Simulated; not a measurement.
# C3Mo2Ho2, PBE: a self-consistent calculation at fixed positions

Program: an electronic-structure code (development build), plane waves with its own PAW datasets. The cell is strained, with displaced atoms. It was generated, and needn't be a real material.

## Input

Lengths are in Å, energies in eV and positions fractional. Keys for the starting density, mixing and convergence are left out.

```yaml
crystal:
  lattice:
    - [0.00397, 3.392357, -0.005293]
    - [5.890417, -1.689233, 0.022044]
    - [2.09705, 0.010884, -5.335259]
  atoms:
    - { symbol: C, position: [0.75637, 0.457261, 0.745761] }
    - { symbol: C, position: [0.295638, 0.504555, 0.246863] }
    - { symbol: C, position: [0.051108, 0.982425, 0.989201] }
    - { symbol: Mo, position: [0.157314, 0.303216, 0.70769] }
    - { symbol: Mo, position: [0.884969, 0.702074, 0.323143] }
    - { symbol: Ho, position: [0.416482, 0.785027, 0.815154] }
    - { symbol: Ho, position: [0.574514, 0.193299, 0.170396] }
kpoints:
  mp_grid: { grid: [6, 4, 4], shift: [0.5, 0.5, 0.5] }
magnetization:
  spin_polarized: false
scf:
  occupations: { method: fermi_dirac }
  lower_state_search: "off"
hamiltonian:
  pseudopotentials: { kind: paw }
  xc: pbe
basis:
  ecutwfc: 420
```

## Result

- Free energy: -33299.2854 eV per cell, -4757.0408 eV per atom (its zero depends on the PAW datasets)
- Energy extrapolated to zero smearing: -33298.6537 eV per cell
- Valence electrons: 82
- k-points at the start of the run: 48
- Spin: not polarised

Electrons near each atom are the smooth valence density's integral over a sphere (radii in Å: C 1.06, Mo 1.40, Ho 1.40). The spheres may overlap, only waves up to 11 Å⁻¹ are summed, and the values aren't ionic charges.

| Atom | Electrons |
|---|---|
| C 1 | 4.02 |
| C 2 | 3.66 |
| C 3 | 3.97 |
| Mo 4 | 13.20 |
| Mo 5 | 12.80 |
| Ho 6 | 19.08 |
| Ho 7 | 19.14 |

Long-wave Fourier components of the smooth valence density, as the integral over the cell of the density times exp(-iG·r), in electrons:

| h k l | d, Å | Re | Im |
|---|---|---|---|
| 0 1 0 | 5.491 | -0.32 | 0.38 |
| 0 0 1 | 5.342 | 11.2 | 1.70 |
| 0 1 1 | 4.796 | 0.54 | -4.63 |
| 0 1 -1 | 3.280 | 17.2 | -0.36 |
| 1 0 0 | 3.242 | -12.4 | -2.91 |
| 1 -1 0 | 3.240 | -9.42 | -1.25 |
| 1 0 1 | 2.918 | 5.66 | -1.47 |
| 0 2 1 | 2.908 | -25.5 | -3.29 |
| 1 -1 -1 | 2.908 | 15.5 | -0.67 |
| 0 1 2 | 2.841 | -22.9 | -1.33 |
| 0 2 0 | 2.745 | -26.2 | -1.00 |
| 0 0 2 | 2.671 | -27.1 | 0.64 |
| 1 -1 1 | 2.651 | -30.5 | 0.83 |
| 1 0 -1 | 2.646 | -26.8 | -0.78 |

This state isn't known to be the ground state. Spin polarisation was switched off, and a magnetic state may lie much lower.
